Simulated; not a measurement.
# Cu6S4K2, r2SCAN: a self-consistent calculation at fixed positions

Program: an electronic-structure code (development build), plane waves with its own PAW datasets. The cell is a slab in vacuum. It was generated, and needn't be a real material.

## Input

Lengths are in Å, energies in eV and positions fractional. Keys for the starting density, mixing and convergence are left out.

```yaml
crystal:
  lattice:
    - [8.259598, 0.0, 0.0]
    - [0.021977, 4.045683, 0.0]
    - [0.0, 0.0, 17.778389]
  atoms:
    - { symbol: Cu, position: [0.805579, 0.834028, 0.246188] }
    - { symbol: Cu, position: [0.532574, 0.784972, 0.138023] }
    - { symbol: S, position: [0.620552, 0.741094, 0.349865] }
    - { symbol: S, position: [0.740669, 0.73963, 0.049317] }
    - { symbol: Cu, position: [0.906109, 0.27199, 0.335044] }
    - { symbol: Cu, position: [0.519993, 0.215261, 0.044558] }
    - { symbol: K, position: [0.233103, 0.727888, 0.285128] }
    - { symbol: K, position: [0.147478, 0.709248, 0.08205] }
    - { symbol: Cu, position: [0.629503, 0.264478, 0.249143] }
    - { symbol: Cu, position: [0.74135, 0.310543, 0.137318] }
    - { symbol: S, position: [0.979541, 0.278149, 0.213344] }
    - { symbol: S, position: [0.425994, 0.250291, 0.181569] }
kpoints:
  mp_grid: { grid: [2, 5, 1], shift: [0.5, 0.5, 0.0] }
magnetization:
  spin_polarized: false
scf:
  occupations: { method: fermi_dirac }
  lower_state_search: "off"
hamiltonian:
  pseudopotentials: { kind: paw }
  xc: r2scan
basis:
  ecutwfc: 500
```

## Result

- Free energy: -46496.9240 eV per cell, -3874.7437 eV per atom (its zero depends on the PAW datasets)
- Energy extrapolated to zero smearing: -46496.9140 eV per cell
- Valence electrons: 156
- k-points at the start of the run: 5
- Spin: not polarised

Electrons near each atom are the smooth valence density's integral over a sphere (radii in Å: Cu 1.40, S 1.32, K 1.40). The spheres may overlap, only waves up to 11 Å⁻¹ are summed, and the values aren't ionic charges.

| Atom | Electrons |
|---|---|
| Cu 1 | 18.58 |
| Cu 2 | 18.76 |
| S 3 | 5.13 |
| S 4 | 5.26 |
| Cu 5 | 18.27 |
| Cu 6 | 18.24 |
| K 7 | 7.84 |
| K 8 | 7.81 |
| Cu 9 | 18.94 |
| Cu 10 | 18.74 |
| S 11 | 5.39 |
| S 12 | 5.60 |

Long-wave Fourier components of the smooth valence density, as the integral over the cell of the density times exp(-iG·r), in electrons:

| h k l | d, Å | Re | Im |
|---|---|---|---|
| 0 0 1 | 17.778 | 45.1 | -118 |
| 0 0 2 | 8.889 | -44.8 | -39.1 |
| 1 0 0 | 8.259 | -26.3 | 58.1 |
| 1 0 1 | 7.491 | 16.6 | 21.9 |
| 1 0 -1 | 7.491 | -79.9 | -1.82 |
| 1 0 2 | 6.051 | -1.47 | 6.49 |
| 1 0 -2 | 6.051 | -22.5 | -61.9 |
| 0 0 3 | 5.926 | 2.08 | 1.40 |
| 1 0 3 | 4.815 | 4.82 | 10.5 |
| 1 0 -3 | 4.815 | 27.0 | -20.2 |
| 0 0 4 | 4.445 | 0.92 | -26.5 |
| 2 0 0 | 4.130 | 1.90 | -10.6 |
| 0 1 0 | 4.046 | 1.94 | -20.8 |
| 2 0 1 | 4.023 | 4.62 | -11.5 |

This state isn't known to be the ground state.
